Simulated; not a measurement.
# Dy2S2, PBE: a self-consistent calculation at fixed positions

Program: an electronic-structure code (development build), plane waves with its own PAW datasets. The cell is a known structure type with other elements put in, at an estimated volume. It was generated, and needn't be a real material.

## Input

Lengths are in Å, energies in eV and positions fractional. Keys for the starting density, mixing and convergence are left out.

```yaml
crystal:
  lattice:
    - [0.0, 2.774554, 2.774554]
    - [2.774554, 0.0, 2.774554]
    - [5.549108, 5.549108, 0.0]
  atoms:
    - { symbol: Dy, position: [0.0, 0.0, 0.0], spin: 3.79, spin_axis: [-0.02884, -0.11888, 0.99249] }
    - { symbol: S, position: [0.5, 0.5, 0.25] }
    - { symbol: Dy, position: [0.0, 0.0, 0.5], spin: 3.79, spin_axis: [-0.35839, -0.71533, -0.59988] }
    - { symbol: S, position: [0.5, 0.5, 0.75] }
kpoints:
  mp_grid: { grid: [6, 6, 3], shift: [0.0, 0.0, 0.5] }
magnetization:
  noncollinear: true
  spin_orbit: false
scf:
  occupations: { method: fermi_dirac }
hamiltonian:
  pseudopotentials: { kind: paw }
  xc: pbe
basis:
  ecutwfc: 420
```

## Result

The moments were held by a constraint that the input above leaves out: spin_locking {"lock_directions": true}.

- Free energy: -23023.3423 eV per cell, -5755.8356 eV per atom (its zero depends on the PAW datasets)
- Energy extrapolated to zero smearing: -23023.1764 eV per cell
- Valence electrons: 52
- k-points at the start of the run: 16
- Spin: spinor wavefunctions
- Total spin moment of the cell: about (-1.8, -3.8, 1.8) μB

Electrons near each atom are the smooth valence density's integral over a sphere (radii in Å: Dy 1.40, S 1.32). The spheres may overlap, only waves up to 11 Å⁻¹ are summed, and the values aren't ionic charges. The spin moments are the program's own, under a smooth weight round each atom that overlaps its neighbours', so an atom can show some of a neighbour's spin and they needn't add up to the total.

| Atom | Electrons | Spin moment (x, y, z), μB |
|---|---|---|
| Dy 1 | 17.90 | -0.13, -0.52, 4.37 |
| S 2 | 5.50 | 0.00, 0.00, 0.00 |
| Dy 3 | 17.90 | -1.58, -3.15, -2.64 |
| S 4 | 5.50 | 0.00, 0.00, 0.00 |

Long-wave Fourier components of the smooth valence density, as its integral over the cell times exp(-iG·r), in electrons:

| h k l | d, Å | Re | Im |
|---|---|---|---|
| 0 1 0 | 3.204 | 20.5 | 0.00 |
| 0 0 2 | 3.204 | 20.5 | 0.00 |
| 1 0 0 | 3.204 | 20.5 | 0.00 |
| 1 1 2 | 3.204 | 20.5 | 0.00 |
| 0 1 2 | 2.775 | 28.4 | 0.00 |
| 1 0 2 | 2.775 | 28.4 | 0.00 |
| 1 1 0 | 2.775 | 28.4 | 0.00 |
| 0 1 -2 | 1.962 | 18.3 | 0.00 |
| 1 2 2 | 1.962 | 18.3 | 0.00 |
| 1 0 -2 | 1.962 | 18.3 | 0.00 |
| 1 1 4 | 1.962 | 18.3 | 0.00 |
| 1 -1 0 | 1.962 | 18.3 | 0.00 |
| 2 1 2 | 1.962 | 18.3 | 0.00 |
| 0 1 4 | 1.673 | 13.1 | 0.00 |

An open f shell has many self-consistent states, and a run often ends in a higher one.
